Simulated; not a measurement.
# LaSi6, a composed functional: a self-consistent calculation at fixed positions

Program: an electronic-structure code (development build), plane waves with its own PAW datasets. The cell is a slab in vacuum. It was generated, and needn't be a real material.

## Input

Lengths are in Å, energies in eV and positions fractional. Keys for the starting density, mixing and convergence are left out.

```yaml
crystal:
  lattice:
    - [4.923937, 0.0, 0.0]
    - [0.013747, 4.860552, 0.0]
    - [0.0, 0.0, 20.8753344]
  atoms:
    - { symbol: La, position: [0.995888, 0.976092, 0.52792682] }
    - { symbol: Si, position: [0.532874, 0.179183, 0.40717911] }
    - { symbol: Si, position: [0.481836, 0.513448, 0.59282089] }
    - { symbol: Si, position: [0.515478, 0.804431, 0.41522859] }
    - { symbol: Si, position: [0.532328, 0.494013, 0.48637212] }
    - { symbol: Si, position: [0.168279, 0.440029, 0.40750732] }
    - { symbol: Si, position: [0.775515, 0.507488, 0.4135464] }
kpoints:
  mp_grid: { grid: [4, 4, 1], shift: [0.5, 0.5, 0.0] }
magnetization:
  spin_polarized: false
scf:
  occupations: { method: fermi_dirac }
  lower_state_search: "off"
hamiltonian:
  pseudopotentials: { kind: paw }
  xc: { exchange: { pbe: 0.37, b88: 0.63 }, correlation: pbe }
efield:
  axis: 3
  dipole_correction: true
basis:
  ecutwfc: 420
```

## Result

- Free energy: -10080.0612 eV per cell, -1440.0087 eV per atom (its zero depends on the PAW datasets)
- Energy extrapolated to zero smearing: -10080.0037 eV per cell
- Valence electrons: 35
- k-points at the start of the run: 8
- Spin: not polarised

Electrons near each atom are the smooth valence density's integral over a sphere (radii in Å: La 1.40, Si 1.40). The spheres may overlap, only waves up to 11 Å⁻¹ are summed, and the values aren't ionic charges.

| Atom | Electrons |
|---|---|
| La 1 | 8.07 |
| Si 2 | 4.53 |
| Si 3 | 3.04 |
| Si 4 | 4.60 |
| Si 5 | 4.41 |
| Si 6 | 3.90 |
| Si 7 | 4.98 |

Long-wave Fourier components of the smooth valence density, as its integral over the cell times exp(-iG·r), in electrons:

| h k l | d, Å | Re | Im |
|---|---|---|---|
| 0 0 1 | 20.875 | -30.9 | -4.59 |
| 0 0 2 | 10.438 | 20.5 | 6.88 |
| 0 0 3 | 6.958 | -8.67 | -5.94 |
| 0 0 4 | 5.219 | -0.20 | 2.55 |
| 1 0 0 | 4.924 | -1.39 | 1.52 |
| 0 1 0 | 4.861 | -1.07 | 0.50 |
| 1 0 1 | 4.792 | 1.17 | 0.31 |
| 1 0 -1 | 4.792 | -0.15 | -3.14 |
| 0 1 1 | 4.734 | -0.50 | 0.88 |
| 0 1 -1 | 4.734 | 1.01 | -2.11 |
| 1 0 2 | 4.453 | 0.50 | -2.04 |
| 1 0 -2 | 4.453 | 2.71 | 4.29 |
| 0 1 2 | 4.406 | 2.88 | -1.91 |
| 0 1 -2 | 4.406 | 0.53 | 3.64 |

This state isn't known to be the ground state.
